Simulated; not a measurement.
# Th3N4, PBE: a self-consistent calculation at fixed positions

Program: an electronic-structure code (development build), plane waves with its own PAW datasets. The cell is strained, with displaced atoms. It was generated, and needn't be a real material.

## Input

Lengths are in Å, energies in eV and positions fractional. Keys for the starting density, mixing and convergence are left out.

```yaml
crystal:
  lattice:
    - [0.904591, -1.906778, -3.374211]
    - [-0.001542, 2.043996, -3.352991]
    - [8.753725, 1.693145, 3.251578]
  atoms:
    - { symbol: Th, position: [0.208923, 0.224786, 0.664591] }
    - { symbol: Th, position: [0.774747, 0.770591, 0.342178] }
    - { symbol: "N", position: [0.117297, 0.152442, 0.402929] }
    - { symbol: "N", position: [0.851544, 0.89863, 0.60016] }
    - { symbol: Th, position: [0.98053, 0.008877, 0.000967] }
    - { symbol: "N", position: [0.39275, 0.365244, 0.170579] }
    - { symbol: "N", position: [0.579742, 0.604485, 0.833829] }
kpoints:
  mp_grid: { grid: [5, 5, 2], shift: [0.5, 0.5, 0.0] }
magnetization:
  spin_polarized: false
scf:
  occupations: { method: fermi_dirac }
  lower_state_search: "off"
hamiltonian:
  pseudopotentials: { kind: paw }
  xc: pbe
basis:
  ecutwfc: 420
```

## Result

- Free energy: -41246.5362 eV per cell, -5892.3623 eV per atom (its zero depends on the PAW datasets)
- Energy extrapolated to zero smearing: -41246.5281 eV per cell
- Valence electrons: 56
- k-points at the start of the run: 26
- Spin: not polarised

Electrons near each atom are the smooth valence density's integral over a sphere (radii in Å: Th 1.40, N 1.02). The spheres may overlap, only waves up to 11 Å⁻¹ are summed, and the values aren't ionic charges.

| Atom | Electrons |
|---|---|
| Th 1 | 8.69 |
| Th 2 | 8.69 |
| N 3 | 4.94 |
| N 4 | 4.95 |
| Th 5 | 8.40 |
| N 6 | 4.63 |
| N 7 | 4.64 |

Long-wave Fourier components of the smooth valence density, as its integral over the cell times exp(-iG·r), in electrons:

| h k l | d, Å | Re | Im |
|---|---|---|---|
| 0 0 1 | 9.267 | -3.89 | 0.18 |
| 0 0 2 | 4.633 | -0.88 | 0.25 |
| 1 0 0 | 3.491 | 5.84 | 0.68 |
| 0 1 0 | 3.423 | 6.06 | -1.68 |
| 0 1 -1 | 3.367 | -3.51 | -0.17 |
| 1 0 -1 | 3.360 | -4.73 | -0.10 |
| 1 1 -1 | 3.358 | 6.04 | -0.85 |
| 1 1 0 | 3.316 | -3.00 | 0.07 |
| 1 0 1 | 3.182 | -3.35 | -0.44 |
| 0 0 3 | 3.089 | 7.27 | -0.37 |
| 0 1 1 | 3.075 | -3.63 | 0.37 |
| 1 1 -2 | 3.019 | -3.94 | -0.17 |
| 0 1 -2 | 2.958 | 13.5 | 1.47 |
| 1 1 1 | 2.929 | 12.3 | 1.87 |

This state isn't known to be the ground state.
